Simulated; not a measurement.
# Ba3Si2Ge2, a composed functional: a self-consistent calculation at fixed positions

Program: an electronic-structure code (development build), plane waves with its own PAW datasets. The cell is a known structure type with other elements put in, then strained and with its atoms displaced. It was generated, and needn't be a real material.

## Input

Lengths are in Å, energies in eV and positions fractional. Keys for the starting density, mixing and convergence are left out.

```yaml
crystal:
  lattice:
    - [-0.165999, -0.012402, 5.078072]
    - [4.275073, 0.050636, -0.137347]
    - [2.338393, 10.151225, -2.631593]
  atoms:
    - { symbol: Ba, position: [0.981153, 0.44349, 0.012771] }
    - { symbol: Si, position: [0.361626, 0.600544, 0.756317] }
    - { symbol: Si, position: [0.698261, 0.340234, 0.278613] }
    - { symbol: Ge, position: [0.480932, 0.976072, 0.905637] }
    - { symbol: Ge, position: [0.564977, 0.89012, 0.113723] }
    - { symbol: Ba, position: [0.217029, 0.828611, 0.389845] }
    - { symbol: Ba, position: [0.787141, 0.143022, 0.670534] }
kpoints:
  mp_grid: { grid: [4, 4, 2], shift: [0.5, 0.0, 0.0] }
magnetization:
  spin_polarized: false
scf:
  occupations: { method: fermi_dirac }
  lower_state_search: "off"
hamiltonian:
  pseudopotentials: { kind: paw }
  xc: { exchange: rpw86, correlation: lyp }
basis:
  ecutwfc: 420
```

## Result

- Free energy: -27952.4844 eV per cell, -3993.2121 eV per atom (its zero depends on the PAW datasets)
- Energy extrapolated to zero smearing: -27952.4027 eV per cell
- Valence electrons: 66
- k-points at the start of the run: 16
- Spin: not polarised

Electrons near each atom are the smooth valence density's integral over a sphere (radii in Å: Ba 1.40, Si 1.40, Ge 1.40). The spheres may overlap, only waves up to 11 Å⁻¹ are summed, and the values aren't ionic charges.

| Atom | Electrons |
|---|---|
| Ba 1 | 7.42 |
| Si 2 | 3.20 |
| Si 3 | 3.10 |
| Ge 4 | 13.34 |
| Ge 5 | 13.24 |
| Ba 6 | 7.36 |
| Ba 7 | 7.41 |

Long-wave Fourier components of the smooth valence density, as its integral over the cell times exp(-iG·r), in electrons:

| h k l | d, Å | Re | Im |
|---|---|---|---|
| 0 0 1 | 10.117 | 18.7 | 0.17 |
| 0 0 2 | 5.059 | 4.97 | 0.29 |
| 1 0 -1 | 4.922 | -12.5 | 4.84 |
| 1 0 0 | 4.914 | -16.3 | 4.55 |
| 0 1 1 | 4.195 | 14.7 | 5.40 |
| 0 1 0 | 4.156 | 17.8 | 7.00 |
| 1 0 -2 | 4.060 | -13.5 | -1.96 |
| 1 0 1 | 4.046 | -13.7 | 3.75 |
| 0 1 2 | 3.645 | 0.70 | 4.67 |
| 0 1 -1 | 3.569 | 1.43 | 2.44 |
| 1 -1 -1 | 3.374 | -11.0 | 10.5 |
| 0 0 3 | 3.373 | 3.19 | -3.79 |
| 1 -1 -2 | 3.221 | -20.8 | 5.20 |
| 1 -1 0 | 3.181 | -24.5 | 11.1 |

This state isn't known to be the ground state.
